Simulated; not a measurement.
# Pr2Fe2O2As2, a composed functional: a self-consistent calculation at fixed positions

Program: an electronic-structure code (development build), plane waves with its own PAW datasets. The cell is disordered. It was generated, and needn't be a real material.

## Input

Lengths are in Å, energies in eV and positions fractional. Keys for the starting density, mixing and convergence are left out.

```yaml
crystal:
  lattice:
    - [5.045703, -0.932124, -0.990976]
    - [-0.290964, 5.219107, 0.079098]
    - [0.868455, -0.349215, 5.072437]
  atoms:
    - { symbol: Pr, position: [0.277418, 0.237305, 0.282388] }
    - { symbol: Pr, position: [0.585581, 0.822915, 0.972815] }
    - { symbol: Fe, position: [0.64354, 0.321062, 0.72922] }
    - { symbol: Fe, position: [0.051502, 0.674182, 0.156995] }
    - { symbol: O, position: [0.277972, 0.011334, 0.701167] }
    - { symbol: O, position: [0.826575, 0.978113, 0.405074] }
    - { symbol: As, position: [0.154001, 0.4033, 0.79157] }
    - { symbol: As, position: [0.957759, 0.713663, 0.612115] }
kpoints:
  mp_grid: { grid: [4, 4, 4], shift: [0.0, 0.0, 0.5] }
magnetization:
  spin_polarized: false
scf:
  occupations: { method: fermi_dirac }
  lower_state_search: standard
hamiltonian:
  pseudopotentials: { kind: paw }
  xc: { exchange: r2scan, correlation: pbesol }
basis:
  ecutwfc: 500
```

## Result

- Free energy: -33772.6089 eV per cell, -4221.5761 eV per atom (its zero depends on the PAW datasets)
- Energy extrapolated to zero smearing: -33772.3062 eV per cell
- Valence electrons: 100
- k-points at the start of the run: 32
- Spin: not polarised

Electrons near each atom are the smooth valence density's integral over a sphere (radii in Å: Pr 1.40, Fe 1.40, O 0.95, As 1.40). The spheres may overlap, only waves up to 11 Å⁻¹ are summed, and the values aren't ionic charges.

| Atom | Electrons |
|---|---|
| Pr 1 | 10.49 |
| Pr 2 | 10.52 |
| Fe 3 | 15.60 |
| Fe 4 | 15.72 |
| O 5 | 5.67 |
| O 6 | 5.61 |
| As 7 | 14.50 |
| As 8 | 14.53 |

Long-wave Fourier components of the smooth valence density, as its integral over the cell times exp(-iG·r), in electrons:

| h k l | d, Å | Re | Im |
|---|---|---|---|
| 0 0 1 | 5.146 | 0.76 | 17.5 |
| 1 0 0 | 5.078 | 16.2 | -5.62 |
| 0 1 0 | 5.071 | -10.4 | 4.40 |
| 1 -1 0 | 4.105 | -4.11 | -15.9 |
| 0 1 -1 | 3.739 | -18.1 | 14.6 |
| 1 0 -1 | 3.665 | 0.27 | 1.35 |
| 1 0 1 | 3.566 | -12.7 | -12.0 |
| 0 1 1 | 3.497 | 7.02 | -4.44 |
| 1 -1 1 | 3.260 | -2.85 | 6.82 |
| 1 1 0 | 3.228 | -15.8 | 24.4 |
| 1 -1 -1 | 3.160 | -11.3 | 16.9 |
| 1 1 -1 | 2.811 | -10.2 | -7.45 |
| 1 1 1 | 2.664 | 0.18 | -1.78 |
| 0 0 2 | 2.573 | -22.0 | -11.9 |

This state isn't known to be the ground state.
